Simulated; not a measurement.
# Pd10Ce2, PBE: a self-consistent calculation at fixed positions

Program: an electronic-structure code (development build), plane waves with its own PAW datasets. The cell is strained, with displaced atoms. It was generated, and needn't be a real material.

## Input

Lengths are in Å, energies in eV and positions fractional. Keys for the starting density, mixing and convergence are left out.

```yaml
crystal:
  lattice:
    - [2.702374, 4.788699, -0.008017]
    - [-2.629265, 4.74649, -0.018047]
    - [0.015595, -0.023397, 8.405261]
  atoms:
    - { symbol: Pd, position: [0.287396, 0.380398, 0.003034] }
    - { symbol: Pd, position: [0.334516, 0.32035, 0.507611] }
    - { symbol: Pd, position: [0.638017, 0.631272, 0.004464] }
    - { symbol: Pd, position: [0.63843, 0.693665, 0.478804] }
    - { symbol: Ce, position: [0.013613, 0.986469, 0.982503] }
    - { symbol: Ce, position: [0.99708, 0.014177, 0.515102] }
    - { symbol: Pd, position: [0.468902, 0.493432, 0.257097] }
    - { symbol: Pd, position: [0.492692, 0.498227, 0.771424] }
    - { symbol: Pd, position: [0.443158, 0.023349, 0.266148] }
    - { symbol: Pd, position: [0.463994, 0.074861, 0.743106] }
    - { symbol: Pd, position: [0.008693, 0.509694, 0.253794] }
    - { symbol: Pd, position: [5.0e-05, 0.511024, 0.726618] }
kpoints:
  mp_grid: { grid: [4, 4, 2], shift: [0.5, 0.5, 0.5] }
magnetization:
  spin_polarized: false
scf:
  occupations: { method: fermi_dirac }
  lower_state_search: "off"
hamiltonian:
  pseudopotentials: { kind: paw }
  xc: pbe
basis:
  ecutwfc: 420
```

## Result

- Free energy: -82881.7896 eV per cell, -6906.8158 eV per atom (its zero depends on the PAW datasets)
- Energy extrapolated to zero smearing: -82881.4550 eV per cell
- Valence electrons: 204
- k-points at the start of the run: 16
- Spin: not polarised

Electrons near each atom are the smooth valence density's integral over a sphere (radii in Å: Pd 1.40, Ce 1.40). The spheres may overlap, only waves up to 11 Å⁻¹ are summed, and the values aren't ionic charges.

| Atom | Electrons |
|---|---|
| Pd 1 | 17.59 |
| Pd 2 | 17.80 |
| Pd 3 | 17.47 |
| Pd 4 | 17.54 |
| Ce 5 | 9.27 |
| Ce 6 | 9.24 |
| Pd 7 | 17.54 |
| Pd 8 | 17.64 |
| Pd 9 | 17.62 |
| Pd 10 | 17.72 |
| Pd 11 | 17.56 |
| Pd 12 | 17.55 |

Long-wave Fourier components of the smooth valence density, as its integral over the cell times exp(-iG·r), in electrons:

| h k l | d, Å | Re | Im |
|---|---|---|---|
| 0 0 1 | 8.405 | -3.67 | -0.36 |
| 1 1 0 | 4.767 | -39.0 | 4.54 |
| 1 0 0 | 4.684 | -43.1 | -18.1 |
| 0 1 0 | 4.622 | -48.6 | -6.43 |
| 0 0 2 | 4.203 | -13.7 | 4.52 |
| 1 1 -1 | 4.157 | 17.4 | -3.33 |
| 1 1 1 | 4.137 | 6.37 | 1.73 |
| 1 0 1 | 4.093 | -0.55 | 0.19 |
| 1 0 -1 | 4.091 | 4.47 | -3.26 |
| 0 1 -1 | 4.061 | -16.0 | 0.72 |
| 0 1 1 | 4.040 | -3.59 | 2.98 |
| 1 1 -2 | 3.161 | 9.33 | -13.6 |
| 1 1 2 | 3.144 | 17.0 | -2.81 |
| 1 0 2 | 3.129 | 5.71 | -3.19 |

This state isn't known to be the ground state.
